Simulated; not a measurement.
# Dy3Ru9B6, PBE: a self-consistent calculation at fixed positions

Program: an electronic-structure code (development build), plane waves with its own PAW datasets. The cell is a slab in vacuum. It was generated, and needn't be a real material.

## Input

Lengths are in Å, energies in eV and positions fractional. Keys for the starting density, mixing and convergence are left out.

```yaml
crystal:
  lattice:
    - [5.717654, 0.0, 0.0]
    - [-0.083423, -3.0436, 0.0]
    - [0.0, 0.0, 24.923508]
  atoms:
    - { symbol: Dy, position: [0.922702, 0.00846, 0.031927] }
    - { symbol: Dy, position: [0.418279, 0.055768, 0.216492] }
    - { symbol: Dy, position: [0.906087, 0.069018, 0.400058] }
    - { symbol: Ru, position: [0.421196, 0.525277, 0.029135] }
    - { symbol: Ru, position: [0.92572, 0.545747, 0.215969] }
    - { symbol: Ru, position: [0.410855, 0.58062, 0.398837] }
    - { symbol: Ru, position: [0.1733, 0.516465, 0.123108] }
    - { symbol: Ru, position: [0.67039, 0.56654, 0.309737] }
    - { symbol: Ru, position: [0.168397, 0.592001, 0.491867] }
    - { symbol: Ru, position: [0.665861, 0.520088, 0.123153] }
    - { symbol: Ru, position: [0.169737, 0.558549, 0.309226] }
    - { symbol: Ru, position: [0.674063, 0.613632, 0.491861] }
    - { symbol: B, position: [0.925388, 0.026893, 0.151303] }
    - { symbol: B, position: [0.420986, 0.063656, 0.340249] }
    - { symbol: B, position: [0.922658, 0.134893, 0.524706] }
    - { symbol: B, position: [0.438885, 0.028639, 0.092303] }
    - { symbol: B, position: [0.915728, 0.05202, 0.278373] }
    - { symbol: B, position: [0.421768, 0.093593, 0.463139] }
kpoints:
  mp_grid: { grid: [3, 6, 1], shift: [0.0, 0.5, 0.0] }
magnetization:
  spin_polarized: false
scf:
  occupations: { method: fermi_dirac }
  lower_state_search: "off"
hamiltonian:
  pseudopotentials: { kind: paw }
  xc: pbe
basis:
  ecutwfc: 420
```

## Result

- Free energy: -85651.1422 eV per cell, -4758.3968 eV per atom (its zero depends on the PAW datasets)
- Energy extrapolated to zero smearing: -85649.9206 eV per cell
- Valence electrons: 222
- k-points at the start of the run: 9
- Spin: not polarised

Electrons near each atom are the smooth valence density's integral over a sphere (radii in Å: Dy 1.40, Ru 1.40, B 1.15). The spheres may overlap, only waves up to 11 Å⁻¹ are summed, and the values aren't ionic charges.

| Atom | Electrons |
|---|---|
| Dy 1 | 17.96 |
| Dy 2 | 17.97 |
| Dy 3 | 18.00 |
| Ru 4 | 15.10 |
| Ru 5 | 15.46 |
| Ru 6 | 15.58 |
| Ru 7 | 15.40 |
| Ru 8 | 15.46 |
| Ru 9 | 15.27 |
| Ru 10 | 15.48 |
| Ru 11 | 15.43 |
| Ru 12 | 15.25 |
| B 13 | 3.08 |
| B 14 | 3.20 |
| B 15 | 2.66 |
| B 16 | 3.11 |
| B 17 | 3.11 |
| B 18 | 3.05 |

Long-wave Fourier components of the smooth valence density, as its integral over the cell times exp(-iG·r), in electrons:

| h k l | d, Å | Re | Im |
|---|---|---|---|
| 0 0 1 | 24.924 | -10.6 | -126 |
| 0 0 2 | 12.462 | 21.4 | -2.42 |
| 0 0 3 | 8.308 | -7.65 | -38.5 |
| 0 0 4 | 6.231 | 19.4 | -7.14 |
| 1 0 0 | 5.715 | 2.68 | 1.61 |
| 1 0 1 | 5.571 | -1.00 | -0.52 |
| 1 0 -1 | 5.571 | -0.01 | -1.78 |
| 1 0 2 | 5.195 | 2.85 | 2.74 |
| 1 0 -2 | 5.195 | 4.77 | 3.22 |
| 0 0 5 | 4.985 | -5.02 | -18.1 |
| 1 0 3 | 4.709 | 3.42 | 0.25 |
| 1 0 -3 | 4.709 | -0.93 | 2.43 |
| 1 0 4 | 4.212 | 2.95 | -2.96 |
| 1 0 -4 | 4.212 | 0.02 | 1.70 |

This state isn't known to be the ground state.
